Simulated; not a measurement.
# O2HgCs2, PBE: a self-consistent calculation at fixed positions

Program: an electronic-structure code (development build), plane waves with its own PAW datasets. The cell is strained, with displaced atoms. It was generated, and needn't be a real material.

## Input

Lengths are in Å, energies in eV and positions fractional. Keys for the starting density, mixing and convergence are left out.

```yaml
crystal:
  lattice:
    - [0.030131, 4.487753, -0.083669]
    - [4.454414, 0.030131, 0.099425]
    - [2.07645, 2.398486, -7.473452]
  atoms:
    - { symbol: O, position: [0.138121, 0.139393, 0.733623] }
    - { symbol: O, position: [0.868557, 0.870662, 0.269583] }
    - { symbol: Hg, position: [0.998249, 0.000552, 0.000541] }
    - { symbol: Cs, position: [0.352478, 0.349516, 0.305525] }
    - { symbol: Cs, position: [0.665383, 0.656824, 0.681263] }
kpoints:
  mp_grid: { grid: [4, 4, 3], shift: [0.0, 0.5, 0.0] }
magnetization:
  spin_polarized: false
scf:
  occupations: { method: fermi_dirac }
  lower_state_search: "off"
hamiltonian:
  pseudopotentials: { kind: paw }
  xc: pbe
basis:
  ecutwfc: 420
```

## Result

- Free energy: -26290.0486 eV per cell, -5258.0097 eV per atom (its zero depends on the PAW datasets)
- Energy extrapolated to zero smearing: -26290.0486 eV per cell
- Valence electrons: 50
- k-points at the start of the run: 24
- Spin: not polarised

Electrons near each atom are the smooth valence density's integral over a sphere (radii in Å: O 0.95, Hg 1.40, Cs 1.40). The spheres may overlap, only waves up to 11 Å⁻¹ are summed, and the values aren't ionic charges.

| Atom | Electrons |
|---|---|
| O 1 | 5.54 |
| O 2 | 5.53 |
| Hg 3 | 18.80 |
| Cs 4 | 6.69 |
| Cs 5 | 6.69 |

Long-wave Fourier components of the smooth valence density, as the integral over the cell of the density times exp(-iG·r), in electrons:

| h k l | d, Å | Re | Im |
|---|---|---|---|
| 0 0 1 | 7.472 | 11.4 | -0.28 |
| 1 0 1 | 4.341 | 17.2 | -0.03 |
| 0 1 0 | 4.319 | 17.0 | -0.16 |
| 1 0 0 | 4.252 | 17.1 | 0.34 |
| 0 1 1 | 4.214 | 17.2 | -0.53 |
| 0 0 2 | 3.736 | -1.90 | -0.41 |
| 1 0 2 | 3.397 | 13.0 | 0.59 |
| 0 1 -1 | 3.395 | 12.9 | -0.28 |
| 1 0 -1 | 3.272 | 12.3 | -0.39 |
| 0 1 2 | 3.247 | 12.3 | 0.69 |
| 1 1 1 | 3.183 | 29.1 | -0.76 |
| 1 -1 0 | 3.136 | 28.7 | 0.05 |
| 1 -1 1 | 2.954 | 9.13 | 0.12 |
| 1 1 0 | 2.934 | 8.99 | 0.31 |

This state isn't known to be the ground state.
